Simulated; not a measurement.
# Sb4Nd3Pt7, a composed functional +U: a self-consistent calculation at fixed positions

Program: an electronic-structure code (development build), plane waves with its own PAW datasets. The cell is strained, with displaced atoms. It was generated, and needn't be a real material.

## Input

Lengths are in Å, energies in eV and positions fractional. Keys for the starting density, mixing and convergence are left out.

```yaml
crystal:
  lattice:
    - [0.002065, 4.293815, 0.005534]
    - [8.098374, -2.142953, 0.000465]
    - [-1.768939, 2.135659, -7.955613]
  atoms:
    - { symbol: Sb, position: [0.368481, 0.133701, 0.410801] }
    - { symbol: Sb, position: [0.63855, 0.859571, 0.589904] }
    - { symbol: Nd, position: [0.174002, 0.659818, 0.315455] }
    - { symbol: Nd, position: [0.849515, 0.347103, 0.696768] }
    - { symbol: Nd, position: [0.534006, 0.005935, 0.990444] }
    - { symbol: Pt, position: [0.132012, 0.044445, 0.717387] }
    - { symbol: Pt, position: [0.880654, 0.933733, 0.255389] }
    - { symbol: Pt, position: [0.376162, 0.608291, 0.855246] }
    - { symbol: Pt, position: [0.60362, 0.397982, 0.170012] }
    - { symbol: Pt, position: [0.995695, 0.708877, 0.678486] }
    - { symbol: Pt, position: [0.961836, 0.307689, 0.327051] }
    - { symbol: Pt, position: [0.484324, 0.485287, 0.496722] }
    - { symbol: Sb, position: [0.191347, 0.301628, 0.961818] }
    - { symbol: Sb, position: [0.837611, 0.702487, 0.019545] }
kpoints:
  mp_grid: { grid: [5, 3, 3], shift: [0.5, 0.5, 0.0] }
magnetization:
  spin_polarized: false
scf:
  occupations: { method: gaussian, width: 0.0216 }
hamiltonian:
  pseudopotentials: { kind: paw }
  xc: { exchange: b88, correlation: vwn5 }
  hubbard: { projectors: atomic, sites: [{ species: Nd, l: f, u_eff: 7.24 }] }
basis:
  ecutwfc: 420
```

## Result

- Free energy: -137119.1260 eV per cell, -9794.2233 eV per atom (its zero depends on the PAW datasets)
- Energy extrapolated to zero smearing: -137119.1242 eV per cell
- Valence electrons: 228
- k-points at the start of the run: 23
- Spin: not polarised

Electrons near each atom are the smooth valence density's integral over a sphere (radii in Å: Sb 1.40, Nd 1.40, Pt 1.40). The spheres may overlap, only waves up to 11 Å⁻¹ are summed, and the values aren't ionic charges.

| Atom | Electrons |
|---|---|
| Sb 1 | 13.32 |
| Sb 2 | 13.40 |
| Nd 3 | 11.78 |
| Nd 4 | 11.79 |
| Nd 5 | 11.74 |
| Pt 6 | 17.30 |
| Pt 7 | 17.26 |
| Pt 8 | 17.26 |
| Pt 9 | 17.23 |
| Pt 10 | 17.27 |
| Pt 11 | 17.24 |
| Pt 12 | 17.16 |
| Sb 13 | 13.41 |
| Sb 14 | 13.57 |

Eigenvalues of the Hubbard occupation matrices (for one spin):

- Nd 3 4f: 0.01 0.01 0.01 0.01 0.01 0.82 0.98
- Nd 4 4f: 0.01 0.01 0.01 0.01 0.01 0.81 0.98
- Nd 5 4f: 0.00 0.00 0.01 0.01 0.01 0.87 0.98

Long-wave Fourier components of the smooth valence density, as its integral over the cell times exp(-iG·r), in electrons:

| h k l | d, Å | Re | Im |
|---|---|---|---|
| 0 0 1 | 7.958 | -10.3 | 0.85 |
| 0 1 0 | 7.905 | -13.8 | 1.98 |
| 0 1 -1 | 6.340 | 17.7 | -0.11 |
| 0 1 1 | 5.083 | -23.4 | 5.42 |
| 1 0 0 | 4.070 | 7.82 | 0.84 |
| 1 -1 1 | 4.064 | -0.76 | 4.71 |
| 0 0 2 | 3.979 | -13.6 | 2.70 |
| 1 -1 0 | 3.957 | 24.1 | -2.91 |
| 1 0 1 | 3.953 | 14.4 | 3.98 |
| 0 2 0 | 3.953 | -0.18 | 7.24 |
| 0 1 -2 | 3.912 | -24.1 | 6.18 |
| 0 2 -1 | 3.893 | -29.0 | -2.89 |
| 1 0 -1 | 3.364 | -17.0 | -1.40 |
| 1 -1 2 | 3.355 | -17.0 | -2.45 |

This state isn't known to be the ground state.
